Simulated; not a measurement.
# P8Cr2Ca2, PBE: a self-consistent calculation at fixed positions

Program: an electronic-structure code (development build), plane waves with its own PAW datasets. The cell is a known structure type with other elements put in, at an estimated volume. It was generated, and needn't be a real material.

## Input

Lengths are in Å, energies in eV and positions fractional. Keys for the starting density, mixing and convergence are left out.

```yaml
crystal:
  lattice:
    - [5.768293, 3.51535, 0.0]
    - [5.768293, -3.51535, 0.0]
    - [0.197651, 0.0, -5.688288]
  atoms:
    - { symbol: P, position: [0.1249, 0.1249, 0.218] }
    - { symbol: P, position: [0.8751, 0.8751, 0.782] }
    - { symbol: Cr, position: [0.253, 0.253, 0.495] }
    - { symbol: Cr, position: [0.747, 0.747, 0.505] }
    - { symbol: P, position: [0.3786, 0.918, 0.7067] }
    - { symbol: P, position: [0.082, 0.6214, 0.2933] }
    - { symbol: P, position: [0.6214, 0.082, 0.2933] }
    - { symbol: P, position: [0.918, 0.3786, 0.7067] }
    - { symbol: P, position: [0.4104, 0.4104, 0.755] }
    - { symbol: P, position: [0.5896, 0.5896, 0.245] }
    - { symbol: Ca, position: [0.7737, 0.2263, 0.0] }
    - { symbol: Ca, position: [0.2263, 0.7737, 0.0] }
kpoints:
  mp_grid: { grid: [3, 3, 3], shift: [0.5, 0.5, 0.0] }
magnetization:
  spin_polarized: false
scf:
  occupations: { method: fermi_dirac }
  lower_state_search: "off"
hamiltonian:
  pseudopotentials: { kind: paw }
  xc: pbe
basis:
  ecutwfc: 420
```

## Result

- Free energy: -16426.8474 eV per cell, -1368.9039 eV per atom (its zero depends on the PAW datasets)
- Energy extrapolated to zero smearing: -16426.6685 eV per cell
- Valence electrons: 88
- k-points at the start of the run: 10
- Spin: not polarised

Electrons near each atom are the smooth valence density's integral over a sphere (radii in Å: P 1.39, Cr 1.40, Ca 1.40). The spheres may overlap, only waves up to 11 Å⁻¹ are summed, and the values aren't ionic charges.

| Atom | Electrons |
|---|---|
| P 1 | 4.46 |
| P 2 | 4.46 |
| Cr 3 | 13.81 |
| Cr 4 | 13.81 |
| P 5 | 4.38 |
| P 6 | 4.38 |
| P 7 | 4.38 |
| P 8 | 4.38 |
| P 9 | 4.25 |
| P 10 | 4.25 |
| Ca 11 | 9.28 |
| Ca 12 | 9.28 |

Long-wave Fourier components of the smooth valence density, as its integral over the cell times exp(-iG·r), in electrons:

| h k l | d, Å | Re | Im |
|---|---|---|---|
| 0 1 0 | 6.003 | 2.09 | 0.00 |
| 1 0 0 | 6.003 | 2.09 | 0.00 |
| 1 1 0 | 5.765 | -9.20 | 0.00 |
| 0 0 1 | 5.688 | -10.4 | 0.00 |
| 1 0 1 | 4.167 | 2.45 | 0.00 |
| 0 1 1 | 4.167 | 2.45 | 0.00 |
| 1 1 1 | 4.121 | 37.1 | 0.00 |
| 0 1 -1 | 4.092 | 3.44 | 0.00 |
| 1 0 -1 | 4.092 | 3.44 | 0.00 |
| 1 1 -1 | 3.981 | 37.0 | 0.00 |
| 1 -1 0 | 3.515 | 8.57 | 0.00 |
| 1 2 0 | 3.372 | -0.67 | 0.00 |
| 2 1 0 | 3.372 | -0.67 | 0.00 |
| 0 2 0 | 3.001 | -26.3 | 0.00 |

This state isn't known to be the ground state.
